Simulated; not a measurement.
# Ce2In6, PBE +U: a self-consistent calculation at fixed positions

Program: an electronic-structure code (development build), plane waves with its own PAW datasets. The cell matches entry 2100455 of the Crystallography Open Database, at 1.047 times its volume per atom.

## Input

Lengths are in Å, energies in eV and positions fractional. Keys for the starting density, mixing and convergence are left out.

```yaml
crystal:
  lattice:
    - [4.76255001, 0.0, 0.0]
    - [0.0, 9.52510002, 0.0]
    - [0.0, 0.0, 4.76255001]
  atoms:
    - { symbol: Ce, position: [0.0, 0.0, 0.0], spin: 1.0 }
    - { symbol: Ce, position: [0.0, 0.5, 0.0], spin: -1.0 }
    - { symbol: In, position: [0.0, 0.25, 0.5] }
    - { symbol: In, position: [0.0, 0.75, 0.5] }
    - { symbol: In, position: [0.5, 0.0, 0.5] }
    - { symbol: In, position: [0.5, 0.5, 0.5] }
    - { symbol: In, position: [0.5, 0.25, 0.0] }
    - { symbol: In, position: [0.5, 0.75, 0.0] }
kpoints:
  mp_grid: { grid: [4, 2, 4], shift: [0.0, 0.5, 0.0] }
magnetization:
  spin_polarized: true
scf:
  occupations: { method: fermi_dirac, width: 0.014 }
hamiltonian:
  pseudopotentials: { kind: paw }
  xc: pbe
  hubbard:
    projectors: all-electron-ortho-atomic
    sites: [{ species: Ce, l: f, u_eff: 5.57 }]
basis:
  ecutwfc: 420
```

## Result

- Free energy: -46740.6348 eV per cell, -5842.5793 eV per atom (its zero depends on the PAW datasets)
- Energy extrapolated to zero smearing: -46740.6324 eV per cell
- Valence electrons: 102
- k-points at the start of the run: 16 (the crystal's symmetry wasn't imposed)
- Spin: collinear
- Total spin moment of the cell: about 0.0 μB

Electrons near each atom are the smooth valence density's integral over a sphere (radii in Å: Ce 1.40, In 1.40). The spheres may overlap, only waves up to 11 Å⁻¹ are summed, and the values aren't ionic charges. The spin moments are the program's own, from other spheres that don't overlap.

| Atom | Electrons | Spin moment, μB |
|---|---|---|
| Ce 1 | 9.34 | 1.01 |
| Ce 2 | 9.34 | -1.01 |
| In 3 | 11.44 | 0.00 |
| In 4 | 11.44 | 0.00 |
| In 5 | 11.43 | 0.00 |
| In 6 | 11.43 | 0.00 |
| In 7 | 11.44 | 0.00 |
| In 8 | 11.44 | 0.00 |

Long-wave Fourier components of the smooth valence density, as its integral over the cell times exp(-iG·r), in electrons:

| h k l | d, Å | Re | Im |
|---|---|---|---|
| 0 0 1 | 4.763 | -4.55 | 0.00 |
| 0 2 0 | 4.763 | -4.58 | 0.00 |
| 1 0 0 | 4.763 | -4.55 | 0.00 |
| 0 2 1 | 3.368 | -5.84 | 0.00 |
| 0 2 -1 | 3.368 | -5.84 | 0.00 |
| 1 0 1 | 3.368 | -5.87 | 0.00 |
| 1 0 -1 | 3.368 | -5.87 | 0.00 |
| 1 2 0 | 3.368 | -5.84 | 0.00 |
| 1 -2 0 | 3.368 | -5.84 | 0.00 |
| 1 2 1 | 2.750 | 49.3 | 0.00 |
| 1 2 -1 | 2.750 | 49.3 | 0.00 |
| 1 -2 1 | 2.750 | 49.3 | 0.00 |
| 1 -2 -1 | 2.750 | 49.3 | 0.00 |
| 0 0 2 | 2.381 | 41.2 | 0.00 |

This state isn't known to be the ground state. An open f shell has many self-consistent states, and a run often ends in a higher one.
